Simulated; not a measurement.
# BaSnAg2Se4, r2SCANh: a self-consistent calculation at fixed positions

Program: an electronic-structure code (development build), plane waves with its own PAW datasets. The cell is strained, with displaced atoms. It was generated, and needn't be a real material.

## Input

Lengths are in Å, energies in eV and positions fractional. Keys for the starting density, mixing and convergence are left out.

```yaml
crystal:
  lattice:
    - [-3.698797, 3.913272, 4.320217]
    - [3.539513, -3.892311, 4.165426]
    - [3.696179, 3.889826, -4.301363]
  atoms:
    - { symbol: Ba, position: [0.985664, 0.976101, 0.981114] }
    - { symbol: Sn, position: [0.490118, 0.486577, 0.983929] }
    - { symbol: Ag, position: [0.694268, 0.194757, 0.499422] }
    - { symbol: Ag, position: [0.299512, 0.811773, 0.50151] }
    - { symbol: Se, position: [0.513501, 0.543859, 0.4083] }
    - { symbol: Se, position: [0.140757, 0.125743, 0.598829] }
    - { symbol: Se, position: [0.484239, 0.878555, 0.017892] }
    - { symbol: Se, position: [0.866854, 0.459676, 0.980752] }
kpoints:
  mp_grid: { grid: [2, 2, 2], shift: [0, 0, 0] }
magnetization:
  spin_polarized: false
scf:
  occupations: { method: fermi_dirac }
hamiltonian:
  pseudopotentials: { kind: paw }
  xc: r2scanh
basis:
  ecutwfc: 500
```

## Result

The hybrid ran on the mesh above. Its free energy and density were then corrected to a 3×4×4 mesh, by adding the change that an r2SCAN run showed between the two meshes.

- Free energy: -49128.7793 eV per cell, -6141.0974 eV per atom (its zero depends on the PAW datasets)
- Valence electrons: 126
- k-points at the start of the run: 8
- Spin: not polarised

Electrons near each atom are the smooth valence density's integral over a sphere (radii in Å: Ba 1.40, Sn 1.40, Ag 1.40, Se 1.40). The spheres may overlap, only waves up to 11 Å⁻¹ are summed, and the values aren't ionic charges.

| Atom | Electrons |
|---|---|
| Ba 1 | 7.28 |
| Sn 2 | 12.23 |
| Ag 3 | 17.99 |
| Ag 4 | 18.01 |
| Se 5 | 15.00 |
| Se 6 | 15.12 |
| Se 7 | 15.05 |
| Se 8 | 15.03 |

Long-wave Fourier components of the smooth valence density, as the integral over the cell of the density times exp(-iG·r), in electrons:

| h k l | d, Å | Re | Im |
|---|---|---|---|
| 1 0 0 | 5.756 | -25.4 | -0.93 |
| 0 1 -1 | 5.729 | -26.2 | 1.35 |
| 1 0 -1 | 5.608 | 0.39 | 1.80 |
| 0 1 0 | 5.404 | 0.12 | -0.15 |
| 1 -1 0 | 5.306 | -10.1 | 0.30 |
| 0 0 1 | 5.303 | -10.5 | 2.64 |
| 1 1 -1 | 4.240 | -36.8 | 1.37 |
| 1 -1 1 | 3.901 | 6.91 | 2.35 |
| 1 -1 -1 | 3.616 | -1.03 | -1.31 |
| 2 0 -1 | 3.364 | 32.5 | 35.3 |
| 1 1 -2 | 3.352 | 32.0 | -36.0 |
| 1 1 0 | 3.273 | 29.6 | -32.3 |
| 0 2 -1 | 3.264 | 30.7 | 36.1 |
| 2 -1 0 | 3.208 | 5.90 | -27.9 |

This state isn't known to be the ground state.
